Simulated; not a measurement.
# Bi3La, a composed functional +U: a self-consistent calculation at fixed positions

Program: an electronic-structure code (development build), plane waves with its own PAW datasets. The cell is a known structure type with other elements put in, then strained and with its atoms displaced. It was generated, and needn't be a real material.

## Input

Lengths are in Å, energies in eV and positions fractional. Keys for the starting density, mixing and convergence are left out.

```yaml
crystal:
  lattice:
    - [0.023178, 4.043372, 4.008578]
    - [4.049009, -0.011767, 4.043523]
    - [4.035663, 4.064971, 0.001579]
  atoms:
    - { symbol: Bi, position: [0.251203, 0.252613, 0.252463] }
    - { symbol: Bi, position: [0.73403, 0.732391, 0.757138] }
    - { symbol: La, position: [0.000771, 0.987688, 0.007896] }
    - { symbol: Bi, position: [0.491659, 0.523476, 0.490115] }
kpoints:
  mp_grid: { grid: [4, 4, 4], shift: [0.0, 0.0, 0.5] }
magnetization:
  spin_polarized: false
scf:
  occupations: { method: fermi_dirac, width: 0.0123 }
  lower_state_search: "off"
hamiltonian:
  pseudopotentials: { kind: paw }
  xc: { exchange: { pbe: 0.52, rpw86: 0.48 }, correlation: pbe }
  hubbard:
    projectors: all-electron-ortho-atomic
    sites: [{ species: La, l: d, u_eff: 4.11 }]
basis:
  ecutwfc: 420
```

## Result

- Free energy: -43588.3408 eV per cell, -10897.0852 eV per atom (its zero depends on the PAW datasets)
- Energy extrapolated to zero smearing: -43588.3408 eV per cell
- Valence electrons: 56
- k-points at the start of the run: 32
- Spin: not polarised

Electrons near each atom are the smooth valence density's integral over a sphere (radii in Å: Bi 1.40, La 1.40). The spheres may overlap, only waves up to 11 Å⁻¹ are summed, and the values aren't ionic charges.

| Atom | Electrons |
|---|---|
| Bi 1 | 12.92 |
| Bi 2 | 12.92 |
| La 3 | 8.10 |
| Bi 4 | 12.72 |

Eigenvalues of the Hubbard occupation matrices (for one spin):

- La 3 5d: 0.08 0.08 0.20 0.22 0.23

Long-wave Fourier components of the smooth valence density, as its integral over the cell times exp(-iG·r), in electrons:

| h k l | d, Å | Re | Im |
|---|---|---|---|
| 0 1 0 | 4.686 | -5.74 | 2.09 |
| 1 1 1 | 4.668 | -2.09 | 0.66 |
| 0 0 1 | 4.666 | -4.06 | -1.03 |
| 1 0 0 | 4.633 | -5.61 | -0.68 |
| 1 0 1 | 4.060 | -4.62 | 0.50 |
| 0 1 1 | 4.031 | -4.57 | -1.05 |
| 1 1 0 | 4.025 | -4.39 | -2.46 |
| 0 1 -1 | 2.870 | 25.9 | 0.07 |
| 1 1 2 | 2.864 | 26.1 | 0.62 |
| 1 2 1 | 2.861 | 25.6 | 0.66 |
| 1 -1 0 | 2.857 | 25.8 | 1.16 |
| 2 1 1 | 2.847 | 25.6 | 1.82 |
| 1 0 -1 | 2.835 | 25.7 | 1.22 |
| 1 -1 1 | 2.451 | -2.94 | -1.96 |

This state isn't known to be the ground state.
